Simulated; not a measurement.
# Ni2Si2Ca, a composed functional: a self-consistent calculation at fixed positions

Program: an electronic-structure code (development build), plane waves with its own PAW datasets. The cell is strained, with displaced atoms. It was generated, and needn't be a real material.

## Input

Lengths are in Å, energies in eV and positions fractional. Keys for the starting density, mixing and convergence are left out.

```yaml
crystal:
  lattice:
    - [0.010723, 3.933794, 0.010799]
    - [3.957732, 0.010723, -0.00575]
    - [1.991202, 1.959159, -4.772978]
  atoms:
    - { symbol: Ni, position: [0.247486, 0.736206, 0.503299], spin: 2.0 }
    - { symbol: Ni, position: [0.749702, 0.24772, 0.497704], spin: -2.0 }
    - { symbol: Si, position: [0.36452, 0.379833, 0.258023] }
    - { symbol: Si, position: [0.629228, 0.62073, 0.744942] }
    - { symbol: Ca, position: [0.002113, 0.994341, 1.7e-05] }
kpoints:
  mp_grid: { grid: [3, 3, 2], shift: [0, 0, 0] }
magnetization:
  spin_polarized: true
scf:
  occupations: { method: gaussian, width: 0.2177 }
hamiltonian:
  pseudopotentials: { kind: paw }
  xc: { preset: r2scan0, exx: 0.061 }
basis:
  ecutwfc: 500
```

## Result

The hybrid ran on the mesh above. Its free energy and density were then corrected to a 5×5×4 mesh, by adding the change that an r2SCAN run showed between the two meshes.

- Free energy: -14791.9008 eV per cell, -2958.3802 eV per atom (its zero depends on the PAW datasets)
- Valence electrons: 54
- k-points at the start of the run: 10
- Spin: collinear
- Total spin moment of the cell: about -0.2 μB

Electrons near each atom are the smooth valence density's integral over a sphere (radii in Å: Ni 1.38, Si 1.40, Ca 1.40). The spheres may overlap, only waves up to 11 Å⁻¹ are summed, and the values aren't ionic charges. The spin moments are the program's own, from other spheres that don't overlap.

| Atom | Electrons | Spin moment, μB |
|---|---|---|
| Ni 1 | 18.07 | -0.06 |
| Ni 2 | 18.06 | -0.06 |
| Si 3 | 3.75 | -0.01 |
| Si 4 | 3.72 | -0.01 |
| Ca 5 | 8.57 | -0.01 |

Long-wave Fourier components of the smooth valence density, as its integral over the cell times exp(-iG·r), in electrons:

| h k l | d, Å | Re | Im |
|---|---|---|---|
| 0 0 1 | 4.775 | -24.6 | 0.10 |
| 0 1 1 | 3.660 | 4.85 | 0.29 |
| 0 1 0 | 3.652 | 2.96 | 0.18 |
| 1 0 0 | 3.644 | 4.45 | -0.13 |
| 1 0 1 | 3.630 | 4.43 | -0.11 |
| 1 1 1 | 2.798 | -19.4 | -1.36 |
| 1 -1 0 | 2.782 | -19.4 | 0.89 |
| 0 1 2 | 2.484 | 5.46 | 0.14 |
| 1 0 -1 | 2.481 | 4.85 | -0.04 |
| 0 1 -1 | 2.477 | 6.71 | 0.24 |
| 1 0 2 | 2.468 | 4.68 | -0.06 |
| 1 1 0 | 2.416 | 28.6 | 1.54 |
| 1 1 2 | 2.412 | 28.5 | 1.39 |
| 1 -1 -1 | 2.410 | 28.5 | -1.16 |

This state isn't known to be the ground state.
